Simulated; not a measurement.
# Ba2O6MnMo, r2SCAN +U: a self-consistent calculation at fixed positions

Program: an electronic-structure code (development build), plane waves with its own PAW datasets. The cell is a known structure type with other elements put in, at an estimated volume. It was generated, and needn't be a real material.

## Input

Lengths are in Å, energies in eV and positions fractional. Keys for the starting density, mixing and convergence are left out.

```yaml
crystal:
  lattice:
    - [0.0, 4.07651999, 4.07651999]
    - [4.07651999, 0.0, 4.07651999]
    - [4.07651999, 4.07651999, 0.0]
  atoms:
    - { symbol: Ba, position: [0.25, 0.25, 0.25] }
    - { symbol: Ba, position: [0.75, 0.75, 0.75] }
    - { symbol: O, position: [0.75, 0.25, 0.25] }
    - { symbol: O, position: [0.25, 0.75, 0.25] }
    - { symbol: O, position: [0.25, 0.75, 0.75] }
    - { symbol: O, position: [0.75, 0.25, 0.75] }
    - { symbol: O, position: [0.25, 0.25, 0.75] }
    - { symbol: O, position: [0.75, 0.75, 0.25] }
    - { symbol: Mn, position: [0.0, 0.0, 0.0] }
    - { symbol: Mo, position: [0.5, 0.5, 0.5] }
kpoints:
  mp_grid: { grid: [4, 4, 4], shift: [0.0, 0.0, 0.0] }
magnetization:
  spin_polarized: false
scf:
  occupations: { method: gaussian, width: 0.2005 }
  lower_state_search: "off"
hamiltonian:
  pseudopotentials: { kind: paw }
  xc: r2scan
  hubbard:
    projectors: all-electron-ortho-atomic
    sites: [{ species: Mn, l: d, u_eff: 1.24 }]
basis:
  ecutwfc: 500
```

## Result

- Free energy: -24219.7202 eV per cell, -2421.9720 eV per atom (its zero depends on the PAW datasets)
- Energy extrapolated to zero smearing: -24219.6553 eV per cell
- Valence electrons: 85
- k-points at the start of the run: 8
- Spin: not polarised

Electrons near each atom are the smooth valence density's integral over a sphere (radii in Å: Ba 1.40, O 0.95, Mn 1.40, Mo 1.40). The spheres may overlap, only waves up to 11 Å⁻¹ are summed, and the values aren't ionic charges.

| Atom | Electrons |
|---|---|
| Ba 1 | 7.39 |
| Ba 2 | 7.39 |
| O 3 | 5.69 |
| O 4 | 5.69 |
| O 5 | 5.69 |
| O 6 | 5.69 |
| O 7 | 5.69 |
| O 8 | 5.69 |
| Mn 9 | 14.82 |
| Mo 10 | 12.87 |

Eigenvalues of the Hubbard occupation matrices (for one spin):

- Mn 9 3d: 0.20 0.20 0.77 0.77 0.77

Long-wave Fourier components of the smooth valence density, as its integral over the cell times exp(-iG·r), in electrons:

| h k l | d, Å | Re | Im |
|---|---|---|---|
| 0 0 1 | 4.707 | 2.12 | 0.00 |
| 0 1 0 | 4.707 | 2.12 | 0.00 |
| 1 0 0 | 4.707 | 2.12 | 0.00 |
| 1 1 1 | 4.707 | 2.12 | 0.00 |
| 0 1 1 | 4.077 | 21.2 | 0.00 |
| 1 0 1 | 4.077 | 21.2 | 0.00 |
| 1 1 0 | 4.077 | 21.2 | 0.00 |
| 0 1 -1 | 2.882 | 14.7 | 0.00 |
| 1 0 -1 | 2.882 | 14.7 | 0.00 |
| 1 1 2 | 2.882 | 14.7 | 0.00 |
| 1 2 1 | 2.882 | 14.7 | 0.00 |
| 1 -1 0 | 2.882 | 14.7 | 0.00 |
| 2 1 1 | 2.882 | 14.7 | 0.00 |
| 1 1 -1 | 2.458 | 3.07 | 0.00 |

This state isn't known to be the ground state.
